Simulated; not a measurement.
# As2S2Lu2Sn, revPBE: a self-consistent calculation at fixed positions

Program: an electronic-structure code (development build), plane waves with its own PAW datasets. The cell is a crystal's, with a point defect. It was generated, and needn't be a real material.

## Input

Lengths are in Å, energies in eV and positions fractional. Keys for the starting density, mixing and convergence are left out.

```yaml
crystal:
  lattice:
    - [4.115546, 0.094576, 0.120301]
    - [0.094576, 4.198683, -0.016442]
    - [0.262161, -0.035831, 9.117339]
  atoms:
    - { symbol: As, position: [0.981238, 0.488421, 0.624845] }
    - { symbol: As, position: [0.477689, 0.967328, 0.378559] }
    - { symbol: S, position: [0.981902, 0.977044, 0.00252] }
    - { symbol: S, position: [0.478107, 0.471935, 0.009124] }
    - { symbol: Lu, position: [0.999229, 0.486458, 0.295814] }
    - { symbol: Lu, position: [0.514892, 0.991981, 0.70179] }
    - { symbol: Sn, position: [0.579386, 0.913778, 0.092798] }
kpoints:
  mp_grid: { grid: [5, 4, 2], shift: [0.5, 0.5, 0.0] }
magnetization:
  spin_polarized: false
scf:
  occupations: { method: fermi_dirac }
  lower_state_search: "off"
hamiltonian:
  pseudopotentials: { kind: paw }
  xc: revpbe
total_charge: -1
basis:
  ecutwfc: 420
```

## Result

- Free energy: -47026.8548 eV per cell, -6718.1221 eV per atom (its zero depends on the PAW datasets)
- Energy extrapolated to zero smearing: -47026.8212 eV per cell
- Valence electrons: 107
- k-points at the start of the run: 20
- Spin: not polarised

Electrons near each atom are the smooth valence density's integral over a sphere (radii in Å: As 1.40, S 1.32, Lu 1.40, Sn 1.40). The spheres may overlap, only waves up to 11 Å⁻¹ are summed, and the values aren't ionic charges.

| Atom | Electrons |
|---|---|
| As 1 | 14.14 |
| As 2 | 14.21 |
| S 3 | 6.28 |
| S 4 | 5.83 |
| Lu 5 | 22.80 |
| Lu 6 | 22.75 |
| Sn 7 | 13.63 |

Long-wave Fourier components of the smooth valence density, as its integral over the cell times exp(-iG·r), in electrons:

| h k l | d, Å | Re | Im |
|---|---|---|---|
| 0 0 1 | 9.105 | -12.4 | -7.41 |
| 0 0 2 | 4.553 | -20.8 | -11.0 |
| 0 1 0 | 4.195 | 8.41 | 6.04 |
| 1 0 0 | 4.107 | -8.55 | 6.49 |
| 1 0 1 | 3.828 | -7.90 | -12.4 |
| 0 1 -1 | 3.825 | 4.17 | -13.2 |
| 0 1 1 | 3.796 | 9.07 | 19.3 |
| 1 0 -1 | 3.665 | -5.23 | 19.0 |
| 1 0 2 | 3.142 | 3.66 | 6.13 |
| 0 1 -2 | 3.100 | 1.12 | 7.65 |
| 0 1 2 | 3.070 | 5.79 | -3.20 |
| 0 0 3 | 3.035 | 44.9 | -8.64 |
| 1 1 0 | 3.005 | -56.5 | -4.90 |
| 1 0 -2 | 2.965 | -10.4 | -5.79 |

This state isn't known to be the ground state.
